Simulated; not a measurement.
# Ti2Ni2, HSE06: a self-consistent calculation at fixed positions

Program: an electronic-structure code (development build), plane waves with its own PAW datasets. The cell matches entry 9015813 of the Crystallography Open Database, at 0.973 times its volume per atom.

## Input

Lengths are in Å, energies in eV and positions fractional. Keys for the starting density, mixing and convergence are left out.

```yaml
crystal:
  lattice:
    - [2.8499485, 0.0, 0.0]
    - [-0.49581255, 4.05917973, 0.0]
    - [0.0, 0.0, 4.59085696]
  atoms:
    - { symbol: Ti, position: [0.594, 0.2929, 0.25], spin: 1.0 }
    - { symbol: Ti, position: [0.406, 0.7071, 0.75], spin: -1.0 }
    - { symbol: Ni, position: [0.9666, 0.824, 0.75], spin: 2.0 }
    - { symbol: Ni, position: [0.0334, 0.176, 0.25], spin: -2.0 }
kpoints:
  mp_grid: { grid: [6, 5, 4], shift: [0, 0, 0] }
magnetization:
  spin_polarized: true
scf:
  occupations: { method: gaussian, width: 0.0475 }
hamiltonian:
  pseudopotentials: { kind: paw }
  xc: hse06
basis:
  ecutwfc: 420
```

## Result

- Free energy: -16641.8794 eV per cell, -4160.4698 eV per atom (its zero depends on the PAW datasets)
- Energy extrapolated to zero smearing: -16641.8786 eV per cell
- Valence electrons: 60
- k-points at the start of the run: 48
- Spin: collinear
- Total spin moment of the cell: about -1.2 μB

Electrons near each atom are the smooth valence density's integral over a sphere (radii in Å: Ti 1.40, Ni 1.38). The spheres may overlap, only waves up to 11 Å⁻¹ are summed, and the values aren't ionic charges. The spin moments are the program's own, from other spheres that don't overlap.

| Atom | Electrons | Spin moment, μB |
|---|---|---|
| Ti 1 | 21.10 | -0.20 |
| Ti 2 | 21.10 | -0.20 |
| Ni 3 | 23.64 | -0.01 |
| Ni 4 | 23.64 | -0.01 |

Long-wave Fourier components of the smooth valence density, as its integral over the cell times exp(-iG·r), in electrons:

| h k l | d, Å | Re | Im |
|---|---|---|---|
| 0 1 0 | 4.059 | 8.92 | 0.00 |
| 0 1 1 | 3.041 | -39.0 | 0.00 |
| 0 1 -1 | 3.041 | 39.0 | 0.00 |
| 1 0 0 | 2.829 | 14.3 | 0.00 |
| 1 -1 0 | 2.465 | 11.4 | 0.00 |
| 1 0 1 | 2.408 | 1.81 | 0.00 |
| 1 0 -1 | 2.408 | -1.81 | 0.00 |
| 0 0 2 | 2.295 | -35.1 | 0.00 |
| 1 1 0 | 2.199 | 14.1 | 0.00 |
| 1 -1 1 | 2.172 | 7.39 | 0.00 |
| 1 -1 -1 | 2.172 | -7.39 | 0.00 |
| 0 2 0 | 2.030 | -21.8 | 0.00 |
| 0 1 2 | 1.998 | -6.80 | 0.00 |
| 0 1 -2 | 1.998 | -6.80 | 0.00 |

This state isn't known to be the ground state.
